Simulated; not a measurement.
# NaErO2, a composed functional: a self-consistent calculation at fixed positions

Program: an electronic-structure code (development build), plane waves with its own PAW datasets. The cell matches entry 1533716 of the Crystallography Open Database, at 1.038 times its volume per atom.

## Input

Lengths are in Å, energies in eV and positions fractional. Keys for the starting density, mixing and convergence are left out.

```yaml
crystal:
  lattice:
    - [1.713129, -2.967223, 0.0]
    - [-1.713129, 0.989071, 5.600243]
    - [-1.713129, -2.967223, 0.0]
  symmetry: { detect: false, time_reversal: true }
  atoms:
    - { symbol: Na, position: [0.0, 0.5, 0.5] }
    - { symbol: Er, position: [0.0, 0.0, 0.0], spin: 3.0 }
    - { symbol: O, position: [0.528, 0.792, 0.736] }
    - { symbol: O, position: [0.472, 0.208, 0.264] }
kpoints:
  mp_grid: { grid: [4, 2, 4], shift: [0, 0, 0] }
magnetization:
  spin_polarized: true
scf:
  occupations: { method: cold, width: 0.0391 }
hamiltonian:
  pseudopotentials: { kind: paw }
  xc:
    exchange: hjs_pbesol
    correlation: pbesol
    exx: { coeff: 0.274, omega: 0.192 }
basis:
  ecutwfc: 420
```

## Result

The hybrid ran on the mesh above. Its free energy and density were then corrected to a 6×3×6 mesh, by adding the change that a PBEsol run showed between the two meshes.

- Free energy: -14617.6514 eV per cell, -3654.4129 eV per atom (its zero depends on the PAW datasets)
- Valence electrons: 43
- k-points at the start of the run: 20
- Spin: collinear
- Total spin moment of the cell: about 3.0 μB

Electrons near each atom are the smooth valence density's integral over a sphere (radii in Å: Na 1.40, Er 1.40, O 0.95). The spheres may overlap, only waves up to 11 Å⁻¹ are summed, and the values aren't ionic charges. The spin moments are the program's own, from other spheres that don't overlap.

| Atom | Electrons | Spin moment, μB |
|---|---|---|
| Na 1 | 8.31 | 0.00 |
| Er 2 | 19.98 | 2.97 |
| O 3 | 5.70 | 0.00 |
| O 4 | 5.70 | 0.00 |

Long-wave Fourier components of the smooth valence density, as the integral over the cell of the density times exp(-iG·r), in electrons:

| h k l | d, Å | Re | Im |
|---|---|---|---|
| 0 1 0 | 5.600 | 13.9 | 0.00 |
| 0 0 1 | 2.922 | 6.71 | 0.00 |
| 1 -1 0 | 2.922 | 6.72 | 0.00 |
| 1 0 1 | 2.922 | 6.72 | 0.00 |
| 0 2 0 | 2.800 | 12.7 | 0.00 |
| 0 1 1 | 2.798 | 11.6 | 0.00 |
| 1 0 0 | 2.798 | 11.6 | 0.00 |
| 1 -1 1 | 2.798 | 11.6 | 0.00 |
| 0 1 -1 | 2.424 | 25.6 | 0.00 |
| 1 -2 0 | 2.424 | 25.6 | 0.00 |
| 1 1 1 | 2.424 | 25.6 | 0.00 |
| 0 2 1 | 2.224 | 2.64 | 0.00 |
| 1 1 0 | 2.224 | 2.64 | 0.00 |
| 1 -2 1 | 2.224 | 2.65 | 0.00 |

This state isn't known to be the ground state. The atoms' spin moments are those before the correction to the finer mesh. A hybrid can settle in a wrong state on a partly filled d or f shell, so these values are doubtful.
